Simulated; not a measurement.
# Ca4Si4Mg4, r2SCAN: a self-consistent calculation at fixed positions

Program: an electronic-structure code (development build), plane waves with its own PAW datasets. The cell matches entry 4000954 of the Crystallography Open Database, at 1.044 times its volume per atom.

## Input

Lengths are in Å, energies in eV and positions fractional. Keys for the starting density, mixing and convergence are left out.

```yaml
crystal:
  lattice:
    - [7.58337984, 0.0, 0.0]
    - [0.0, 4.4912697, 0.0]
    - [0.0, 0.0, 8.43523184]
  atoms:
    - { symbol: Ca, position: [0.01945, 0.25, 0.68077] }
    - { symbol: Ca, position: [0.48055, 0.75, 0.18077] }
    - { symbol: Ca, position: [0.51945, 0.25, 0.81923] }
    - { symbol: Ca, position: [0.98055, 0.75, 0.31923] }
    - { symbol: Si, position: [0.27073, 0.25, 0.38565] }
    - { symbol: Si, position: [0.22927, 0.75, 0.88565] }
    - { symbol: Si, position: [0.77073, 0.25, 0.11435] }
    - { symbol: Si, position: [0.72927, 0.75, 0.61435] }
    - { symbol: Mg, position: [0.14423, 0.25, 0.06378] }
    - { symbol: Mg, position: [0.35577, 0.75, 0.56378] }
    - { symbol: Mg, position: [0.64423, 0.25, 0.43622] }
    - { symbol: Mg, position: [0.85577, 0.75, 0.93622] }
kpoints:
  mp_grid: { grid: [3, 4, 2], shift: [0.5, 0.5, 0.5] }
magnetization:
  spin_polarized: false
scf:
  occupations: { method: fermi_dirac }
  lower_state_search: "off"
hamiltonian:
  pseudopotentials: { kind: paw }
  xc: r2scan
basis:
  ecutwfc: 500
```

## Result

- Free energy: -17554.6203 eV per cell, -1462.8850 eV per atom (its zero depends on the PAW datasets)
- Energy extrapolated to zero smearing: -17554.6134 eV per cell
- Valence electrons: 96
- k-points at the start of the run: 4
- Spin: not polarised

Electrons near each atom are the smooth valence density's integral over a sphere (radii in Å: Ca 1.40, Si 1.40, Mg 1.40). The spheres may overlap, only waves up to 11 Å⁻¹ are summed, and the values aren't ionic charges.

| Atom | Electrons |
|---|---|
| Ca 1 | 8.38 |
| Ca 2 | 8.38 |
| Ca 3 | 8.38 |
| Ca 4 | 8.38 |
| Si 5 | 3.21 |
| Si 6 | 3.21 |
| Si 7 | 3.21 |
| Si 8 | 3.21 |
| Mg 9 | 8.92 |
| Mg 10 | 8.92 |
| Mg 11 | 8.92 |
| Mg 12 | 8.92 |

Long-wave Fourier components of the smooth valence density, as its integral over the cell times exp(-iG·r), in electrons:

| h k l | d, Å | Re | Im |
|---|---|---|---|
| 1 0 1 | 5.639 | 7.54 | 0.00 |
| 1 0 -1 | 5.639 | 7.54 | 0.00 |
| 0 0 2 | 4.218 | 5.59 | 0.00 |
| 0 1 1 | 3.964 | 6.81 | 0.00 |
| 0 1 -1 | 3.964 | -6.81 | 0.00 |
| 2 0 0 | 3.792 | 10.8 | 0.00 |
| 1 0 2 | 3.686 | -12.5 | 0.00 |
| 1 0 -2 | 3.686 | 12.5 | 0.00 |
| 1 1 1 | 3.513 | -15.7 | 0.00 |
| 1 1 -1 | 3.513 | -15.7 | 0.00 |
| 1 -1 1 | 3.513 | 15.7 | 0.00 |
| 1 -1 -1 | 3.513 | 15.7 | 0.00 |
| 2 0 1 | 3.458 | -4.72 | 0.00 |
| 2 0 -1 | 3.458 | 4.72 | 0.00 |

This state isn't known to be the ground state.
